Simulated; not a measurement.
# Sb4Cu2Pr2, PBE: a self-consistent calculation at fixed positions

Program: an electronic-structure code (development build), plane waves with its own PAW datasets. The cell matches entry 1526710 of the Crystallography Open Database, at 0.995 times its volume per atom.

## Input

Lengths are in Å, energies in eV and positions fractional. Keys for the starting density, mixing and convergence are left out.

```yaml
crystal:
  lattice:
    - [4.29896759, 0.0, 0.0]
    - [0.0, 4.29896759, 0.0]
    - [0.0, 0.0, 10.14834322]
  atoms:
    - { symbol: Sb, position: [0.25, 0.25, 0.6565], spin: 0.0 }
    - { symbol: Sb, position: [0.75, 0.75, 0.3435], spin: 0.0 }
    - { symbol: Cu, position: [0.75, 0.25, 0.0], spin: 1.0 }
    - { symbol: Cu, position: [0.25, 0.75, 0.0], spin: -1.0 }
    - { symbol: Pr, position: [0.25, 0.25, 0.2503], spin: 2.0 }
    - { symbol: Pr, position: [0.75, 0.75, 0.7497], spin: -2.0 }
    - { symbol: Sb, position: [0.75, 0.25, 0.5], spin: 0.0 }
    - { symbol: Sb, position: [0.25, 0.75, 0.5], spin: 0.0 }
kpoints:
  mp_grid: { grid: [4, 4, 2], shift: [0.5, 0.5, 0.5] }
magnetization:
  spin_polarized: true
scf:
  occupations: { method: cold, width: 0.065 }
hamiltonian:
  pseudopotentials: { kind: paw }
  xc: pbe
basis:
  ecutwfc: 420
```

## Result

- Free energy: -53051.0883 eV per cell, -6631.3860 eV per atom (its zero depends on the PAW datasets)
- Energy extrapolated to zero smearing: -53051.0888 eV per cell
- Valence electrons: 124
- k-points at the start of the run: 16 (the crystal's symmetry wasn't imposed)
- Spin: collinear
- Total spin moment of the cell: about 0.1 μB

Electrons near each atom are the smooth valence density's integral over a sphere (radii in Å: Sb 1.40, Cu 1.40, Pr 1.40). The spheres may overlap, only waves up to 11 Å⁻¹ are summed, and the values aren't ionic charges. The spin moments are the program's own, from other spheres that don't overlap.

| Atom | Electrons | Spin moment, μB |
|---|---|---|
| Sb 1 | 13.52 | 0.01 |
| Sb 2 | 13.52 | 0.01 |
| Cu 3 | 18.14 | 0.00 |
| Cu 4 | 18.14 | 0.01 |
| Pr 5 | 10.52 | 2.20 |
| Pr 6 | 10.52 | -2.17 |
| Sb 7 | 13.60 | 0.00 |
| Sb 8 | 13.60 | 0.01 |

Long-wave Fourier components of the smooth valence density, as its integral over the cell times exp(-iG·r), in electrons:

| h k l | d, Å | Re | Im |
|---|---|---|---|
| 0 0 1 | 10.148 | -7.03 | 0.00 |
| 0 0 2 | 5.074 | 30.5 | 0.00 |
| 0 1 1 | 3.958 | 2.52 | 0.00 |
| 0 1 -1 | 3.958 | -2.52 | 0.00 |
| 1 0 1 | 3.958 | 2.52 | 0.00 |
| 1 0 -1 | 3.958 | -2.52 | 0.00 |
| 0 0 3 | 3.383 | 30.6 | 0.00 |
| 0 1 2 | 3.280 | -17.3 | 0.00 |
| 0 1 -2 | 3.280 | 17.3 | 0.00 |
| 1 0 2 | 3.280 | -17.3 | 0.00 |
| 1 0 -2 | 3.280 | 17.3 | 0.00 |
| 1 1 0 | 3.040 | 17.8 | 0.00 |
| 1 -1 0 | 3.040 | -17.8 | 0.00 |
| 1 1 1 | 2.912 | 21.0 | 0.00 |

A later search on this cell and these settings reached a state 1.3 meV per atom lower, so the state above isn't the ground state. An open f shell has many self-consistent states, and a run often ends in a higher one.
